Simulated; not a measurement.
# CuLa, a composed functional: a self-consistent calculation at fixed positions

Program: an electronic-structure code (development build), plane waves with its own PAW datasets. The cell is a known structure type with other elements put in, at an estimated volume. It was generated, and needn't be a real material.

## Input

Lengths are in Å, energies in eV and positions fractional. Keys for the starting density, mixing and convergence are left out.

```yaml
crystal:
  lattice:
    - [3.586128, 0.0, 0.0]
    - [0.0, 3.586128, 0.0]
    - [0.0, 0.0, 3.586128]
  atoms:
    - { symbol: Cu, position: [0.0, 0.0, 0.0] }
    - { symbol: La, position: [0.5, 0.5, 0.5] }
kpoints:
  mp_grid: { grid: [5, 5, 5], shift: [0.0, 0.0, 0.0] }
magnetization:
  spin_polarized: false
scf:
  occupations: { method: methfessel_paxton, width: 0.0631 }
  lower_state_search: "off"
hamiltonian:
  pseudopotentials: { kind: paw }
  xc: { exchange: { rpw86: 0.67, rpbe: 0.33 }, correlation: lyp }
basis:
  ecutwfc: 420
```

## Result

- Free energy: -12932.2887 eV per cell, -6466.1444 eV per atom (its zero depends on the PAW datasets)
- Energy extrapolated to zero smearing: -12932.2891 eV per cell
- Valence electrons: 30
- k-points at the start of the run: 10
- Spin: not polarised

Electrons near each atom are the smooth valence density's integral over a sphere (radii in Å: Cu 1.40, La 1.40). The spheres may overlap, only waves up to 11 Å⁻¹ are summed, and the values aren't ionic charges.

| Atom | Electrons |
|---|---|
| Cu 1 | 18.49 |
| La 2 | 8.38 |

Long-wave Fourier components of the smooth valence density, as the integral over the cell of the density times exp(-iG·r), in electrons:

| h k l | d, Å | Re | Im |
|---|---|---|---|
| 0 0 1 | 3.586 | 10.5 | 0.00 |
| 0 1 0 | 3.586 | 10.5 | 0.00 |
| 1 0 0 | 3.586 | 10.5 | 0.00 |
| 0 1 1 | 2.536 | 16.2 | 0.00 |
| 0 1 -1 | 2.536 | 16.2 | 0.00 |
| 1 0 1 | 2.536 | 16.2 | 0.00 |
| 1 0 -1 | 2.536 | 16.2 | 0.00 |
| 1 1 0 | 2.536 | 16.2 | 0.00 |
| 1 -1 0 | 2.536 | 16.2 | 0.00 |
| 1 1 1 | 2.071 | 9.89 | 0.00 |
| 1 1 -1 | 2.071 | 9.89 | 0.00 |
| 1 -1 1 | 2.071 | 9.89 | 0.00 |
| 1 -1 -1 | 2.071 | 9.89 | 0.00 |
| 0 0 2 | 1.793 | 11.1 | 0.00 |

This state isn't known to be the ground state.
